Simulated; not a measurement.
# Sm2Ba4Sb2O12, PBE: a self-consistent calculation at fixed positions

Program: an electronic-structure code (development build), plane waves with its own PAW datasets. The cell is disordered. It was generated, and needn't be a real material.

## Input

Lengths are in Å, energies in eV and positions fractional. Keys for the starting density, mixing and convergence are left out.

```yaml
crystal:
  lattice:
    - [6.147836, 0.429003, 0.346892]
    - [-0.886356, 7.86443, 0.505638]
    - [-0.601515, 0.892193, 6.638154]
  atoms:
    - { symbol: Sm, position: [0.522385, 0.374438, 0.412848], spin: 5.0 }
    - { symbol: Sm, position: [0.881247, 0.650148, 0.15118], spin: 5.0 }
    - { symbol: Ba, position: [0.673808, 0.904189, 0.446644] }
    - { symbol: Ba, position: [0.495912, 0.31647, 0.925371] }
    - { symbol: Ba, position: [0.172886, 0.063033, 0.657309] }
    - { symbol: Ba, position: [0.997591, 0.232664, 0.163201] }
    - { symbol: Sb, position: [0.122459, 0.503338, 0.548462] }
    - { symbol: Sb, position: [0.273644, 0.875465, 0.085472] }
    - { symbol: O, position: [0.478524, 0.618206, 0.63782] }
    - { symbol: O, position: [0.749365, 0.991861, 0.904644] }
    - { symbol: O, position: [0.609986, 0.76898, 0.827802] }
    - { symbol: O, position: [0.349074, 0.764159, 0.741009] }
    - { symbol: O, position: [0.133939, 0.47801, 0.87122] }
    - { symbol: O, position: [0.305195, 0.738454, 0.468663] }
    - { symbol: O, position: [0.888565, 0.29828, 0.555991] }
    - { symbol: O, position: [0.450177, 0.682707, 0.281713] }
    - { symbol: O, position: [0.081617, 0.855263, 0.411358] }
    - { symbol: O, position: [0.955669, 0.769635, 0.721665] }
    - { symbol: O, position: [0.590704, 0.112162, 0.685183] }
    - { symbol: O, position: [0.374764, 0.11639, 0.291057] }
kpoints:
  mp_grid: { grid: [3, 3, 3], shift: [0.5, 0.5, 0.0] }
magnetization:
  spin_polarized: true
scf:
  occupations: { method: fermi_dirac }
hamiltonian:
  pseudopotentials: { kind: paw }
  xc: pbe
basis:
  ecutwfc: 420
```

## Result

- Free energy: -60047.3726 eV per cell, -3002.3686 eV per atom (its zero depends on the PAW datasets)
- Energy extrapolated to zero smearing: -60047.0676 eV per cell
- Valence electrons: 174
- k-points at the start of the run: 14
- Spin: collinear
- Total spin moment of the cell: about 14.3 μB

Electrons near each atom are the smooth valence density's integral over a sphere (radii in Å: Sm 1.40, Ba 1.40, Sb 1.40, O 0.95). The spheres may overlap, only waves up to 11 Å⁻¹ are summed, and the values aren't ionic charges. The spin moments are the program's own, from other spheres that don't overlap.

| Atom | Electrons | Spin moment, μB |
|---|---|---|
| Sm 1 | 13.88 | 5.42 |
| Sm 2 | 13.79 | 5.62 |
| Ba 3 | 7.53 | 0.00 |
| Ba 4 | 7.47 | 0.02 |
| Ba 5 | 7.55 | 0.01 |
| Ba 6 | 7.47 | 0.03 |
| Sb 7 | 13.27 | -0.01 |
| Sb 8 | 13.05 | 0.00 |
| O 9 | 5.55 | 0.22 |
| O 10 | 5.33 | 0.49 |
| O 11 | 5.37 | 0.36 |
| O 12 | 5.45 | 0.21 |
| O 13 | 5.56 | -0.01 |
| O 14 | 5.61 | 0.08 |
| O 15 | 5.60 | -0.02 |
| O 16 | 5.62 | 0.00 |
| O 17 | 5.54 | 0.04 |
| O 18 | 5.41 | 0.29 |
| O 19 | 5.52 | 0.20 |
| O 20 | 5.60 | -0.01 |

Long-wave Fourier components of the smooth valence density, as its integral over the cell times exp(-iG·r), in electrons:

| h k l | d, Å | Re | Im |
|---|---|---|---|
| 0 1 0 | 7.758 | -4.77 | 20.0 |
| 0 0 1 | 6.582 | -20.0 | -0.04 |
| 1 0 0 | 6.167 | -6.72 | -16.5 |
| 0 1 1 | 5.615 | 12.3 | 7.62 |
| 1 -1 0 | 4.911 | -12.9 | -3.15 |
| 1 1 0 | 4.748 | 2.39 | 5.70 |
| 0 1 -1 | 4.580 | 11.8 | 4.47 |
| 1 0 -1 | 4.538 | 6.35 | 7.52 |
| 1 0 1 | 4.463 | 4.37 | 5.11 |
| 1 -1 -1 | 4.236 | 22.9 | -4.82 |
| 1 1 1 | 4.073 | -22.3 | -9.52 |
| 0 2 0 | 3.879 | -12.1 | 7.84 |
| 1 -1 1 | 3.692 | -18.9 | -11.6 |
| 0 2 1 | 3.687 | -3.08 | 4.18 |

This state isn't known to be the ground state. An open f shell has many self-consistent states, and a run often ends in a higher one.
